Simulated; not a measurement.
# Rb2PtCl6, PBE: a self-consistent calculation at fixed positions

Program: an electronic-structure code (development build), plane waves with its own PAW datasets. The cell is a known structure type with other elements put in, at an estimated volume. It was generated, and needn't be a real material.

## Input

Lengths are in Å, energies in eV and positions fractional. Keys for the starting density, mixing and convergence are left out.

```yaml
crystal:
  lattice:
    - [0.0, 4.964782, 4.964782]
    - [4.964782, 0.0, 4.964782]
    - [4.964782, 4.964782, 0.0]
  atoms:
    - { symbol: Rb, position: [0.25, 0.25, 0.25] }
    - { symbol: Rb, position: [0.75, 0.75, 0.75] }
    - { symbol: Pt, position: [0.0, 0.0, 0.0] }
    - { symbol: Cl, position: [0.76003, 0.23997, 0.23997] }
    - { symbol: Cl, position: [0.23997, 0.76003, 0.23997] }
    - { symbol: Cl, position: [0.23997, 0.76003, 0.76003] }
    - { symbol: Cl, position: [0.76003, 0.23997, 0.76003] }
    - { symbol: Cl, position: [0.23997, 0.23997, 0.76003] }
    - { symbol: Cl, position: [0.76003, 0.76003, 0.23997] }
kpoints:
  mp_grid: { grid: [3, 3, 3], shift: [0.0, 0.0, 0.0] }
magnetization:
  spin_polarized: false
scf:
  occupations: { method: fermi_dirac }
  lower_state_search: "off"
hamiltonian:
  pseudopotentials: { kind: paw }
  xc: pbe
basis:
  ecutwfc: 420
```

## Result

- Free energy: -25545.7877 eV per cell, -2838.4209 eV per atom (its zero depends on the PAW datasets)
- Energy extrapolated to zero smearing: -25545.7875 eV per cell
- Valence electrons: 78
- k-points at the start of the run: 4
- Spin: not polarised

Electrons near each atom are the smooth valence density's integral over a sphere (radii in Å: Rb 1.40, Pt 1.40, Cl 1.28). The spheres may overlap, only waves up to 11 Å⁻¹ are summed, and the values aren't ionic charges.

| Atom | Electrons |
|---|---|
| Rb 1 | 7.45 |
| Rb 2 | 7.45 |
| Pt 3 | 16.98 |
| Cl 4 | 6.20 |
| Cl 5 | 6.20 |
| Cl 6 | 6.20 |
| Cl 7 | 6.20 |
| Cl 8 | 6.20 |
| Cl 9 | 6.20 |

Long-wave Fourier components of the smooth valence density, as its integral over the cell times exp(-iG·r), in electrons:

| h k l | d, Å | Re | Im |
|---|---|---|---|
| 0 0 1 | 5.733 | 17.5 | 0.00 |
| 0 1 0 | 5.733 | 17.5 | 0.00 |
| 1 0 0 | 5.733 | 17.5 | 0.00 |
| 1 1 1 | 5.733 | 17.5 | 0.00 |
| 0 1 1 | 4.965 | 12.6 | 0.00 |
| 1 0 1 | 4.965 | 12.6 | 0.00 |
| 1 1 0 | 4.965 | 12.6 | 0.00 |
| 0 1 -1 | 3.511 | 13.6 | 0.00 |
| 1 0 -1 | 3.511 | 13.6 | 0.00 |
| 1 1 2 | 3.511 | 13.6 | 0.00 |
| 1 2 1 | 3.511 | 13.6 | 0.00 |
| 1 -1 0 | 3.511 | 13.6 | 0.00 |
| 2 1 1 | 3.511 | 13.6 | 0.00 |
| 0 1 2 | 2.994 | 10.2 | 0.00 |

This state isn't known to be the ground state.
